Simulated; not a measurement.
# Bi2Cl4Sr2Se2, PBE: a self-consistent calculation at fixed positions

Program: an electronic-structure code (development build), plane waves with its own PAW datasets. The cell is a known structure type with other elements put in, then strained and with its atoms displaced. It was generated, and needn't be a real material.

## Input

Lengths are in Å, energies in eV and positions fractional. Keys for the starting density, mixing and convergence are left out.

```yaml
crystal:
  lattice:
    - [4.34329, -0.027801, 0.00211]
    - [2.216425, -6.927799, -0.071569]
    - [-0.00457, -0.097661, -9.365361]
  atoms:
    - { symbol: Bi, position: [0.302424, 0.406083, 0.750497] }
    - { symbol: Bi, position: [0.703957, 0.592167, 0.251294] }
    - { symbol: Cl, position: [0.352308, 0.300313, 0.440759] }
    - { symbol: Cl, position: [0.654178, 0.701338, 0.936341] }
    - { symbol: Cl, position: [0.639657, 0.706172, 0.558409] }
    - { symbol: Cl, position: [0.354491, 0.296206, 0.059657] }
    - { symbol: Sr, position: [0.994562, 0.005181, 0.502618] }
    - { symbol: Sr, position: [0.994698, 0.998797, 0.003795] }
    - { symbol: Se, position: [0.952849, 0.118398, 0.749162] }
    - { symbol: Se, position: [0.074701, 0.874533, 0.248856] }
kpoints:
  mp_grid: { grid: [4, 3, 2], shift: [0.5, 0.5, 0.5] }
magnetization:
  spin_polarized: false
scf:
  occupations: { method: fermi_dirac }
  lower_state_search: "off"
hamiltonian:
  pseudopotentials: { kind: paw }
  xc: pbe
basis:
  ecutwfc: 420
```

## Result

- Free energy: -47145.8836 eV per cell, -4714.5884 eV per atom (its zero depends on the PAW datasets)
- Energy extrapolated to zero smearing: -47145.7702 eV per cell
- Valence electrons: 110
- k-points at the start of the run: 12
- Spin: not polarised

Electrons near each atom are the smooth valence density's integral over a sphere (radii in Å: Bi 1.40, Cl 1.28, Sr 1.40, Se 1.40). The spheres may overlap, only waves up to 11 Å⁻¹ are summed, and the values aren't ionic charges.

| Atom | Electrons |
|---|---|
| Bi 1 | 12.55 |
| Bi 2 | 12.56 |
| Cl 3 | 6.18 |
| Cl 4 | 6.17 |
| Cl 5 | 6.18 |
| Cl 6 | 6.18 |
| Sr 7 | 8.29 |
| Sr 8 | 8.33 |
| Se 9 | 15.30 |
| Se 10 | 15.30 |

Long-wave Fourier components of the smooth valence density, as its integral over the cell times exp(-iG·r), in electrons:

| h k l | d, Å | Re | Im |
|---|---|---|---|
| 0 0 1 | 9.364 | -0.12 | 0.06 |
| 0 1 0 | 6.912 | 9.13 | 0.21 |
| 0 1 1 | 5.618 | 24.9 | 0.68 |
| 0 1 -1 | 5.506 | -24.6 | -0.28 |
| 0 0 2 | 4.682 | -20.0 | -0.41 |
| 1 1 0 | 4.159 | 19.6 | -1.13 |
| 1 0 0 | 4.128 | 18.4 | -1.51 |
| 0 1 2 | 3.915 | 5.93 | -1.69 |
| 0 1 -2 | 3.839 | 6.23 | 0.56 |
| 1 1 1 | 3.808 | -3.90 | 0.09 |
| 1 1 -1 | 3.793 | 3.52 | 1.03 |
| 1 0 -1 | 3.788 | -3.30 | -0.30 |
| 1 0 1 | 3.767 | 3.93 | 0.43 |
| 0 2 0 | 3.456 | 4.61 | 0.02 |

This state isn't known to be the ground state.
